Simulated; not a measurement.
# Tm2As4Cu2, r2SCAN: a self-consistent calculation at fixed positions

Program: an electronic-structure code (development build), plane waves with its own PAW datasets. The cell is disordered. It was generated, and needn't be a real material.

## Input

Lengths are in Å, energies in eV and positions fractional. Keys for the starting density, mixing and convergence are left out.

```yaml
crystal:
  lattice:
    - [5.251788, 0.378503, -1.194302]
    - [-0.022436, 6.38605, 1.036219]
    - [-0.058703, 0.580371, 4.970341]
  atoms:
    - { symbol: Tm, position: [0.529848, 0.839945, 0.238616] }
    - { symbol: Tm, position: [0.991544, 0.203488, 0.08299] }
    - { symbol: As, position: [0.493604, 0.637173, 0.806617] }
    - { symbol: As, position: [0.084205, 0.783988, 0.47601] }
    - { symbol: As, position: [0.43506, 0.267969, 0.858218] }
    - { symbol: As, position: [0.662742, 0.017983, 0.698967] }
    - { symbol: Cu, position: [0.965394, 0.68062, 0.953209] }
    - { symbol: Cu, position: [0.885977, 0.440347, 0.471258] }
kpoints:
  mp_grid: { grid: [4, 3, 4], shift: [0.5, 0.5, 0.0] }
magnetization:
  spin_polarized: false
scf:
  occupations: { method: gaussian, width: 0.3 }
  lower_state_search: standard
hamiltonian:
  pseudopotentials: { kind: paw }
  xc: r2scan
basis:
  ecutwfc: 500
```

## Result

- Free energy: -58566.4891 eV per cell, -7320.8111 eV per atom (its zero depends on the PAW datasets)
- Energy extrapolated to zero smearing: -58566.1186 eV per cell
- Valence electrons: 144
- k-points at the start of the run: 24
- Spin: not polarised

Electrons near each atom are the smooth valence density's integral over a sphere (radii in Å: Tm 1.40, As 1.40, Cu 1.40). The spheres may overlap, only waves up to 11 Å⁻¹ are summed, and the values aren't ionic charges.

| Atom | Electrons |
|---|---|
| Tm 1 | 21.01 |
| Tm 2 | 20.90 |
| As 3 | 14.33 |
| As 4 | 14.26 |
| As 5 | 14.29 |
| As 6 | 14.27 |
| Cu 7 | 18.48 |
| Cu 8 | 18.31 |

Long-wave Fourier components of the smooth valence density, as its integral over the cell times exp(-iG·r), in electrons:

| h k l | d, Å | Re | Im |
|---|---|---|---|
| 0 1 0 | 6.193 | -0.99 | 15.7 |
| 1 0 0 | 5.238 | 9.75 | 18.7 |
| 0 0 1 | 4.672 | 13.4 | 4.58 |
| 0 1 1 | 4.386 | 9.19 | -19.2 |
| 1 1 0 | 4.207 | -16.2 | -9.85 |
| 1 0 -1 | 3.997 | 0.08 | 9.17 |
| 1 -1 0 | 3.820 | -18.6 | 9.99 |
| 1 -1 -1 | 3.657 | 8.83 | 0.03 |
| 0 1 -1 | 3.301 | -0.78 | 0.27 |
| 1 0 1 | 3.132 | -2.33 | -19.3 |
| 1 1 1 | 3.130 | -36.3 | 9.25 |
| 1 1 -1 | 3.123 | 30.5 | -2.61 |
| 0 2 0 | 3.097 | -29.8 | -1.56 |
| 0 2 1 | 3.011 | -6.88 | -22.4 |

This state isn't known to be the ground state.
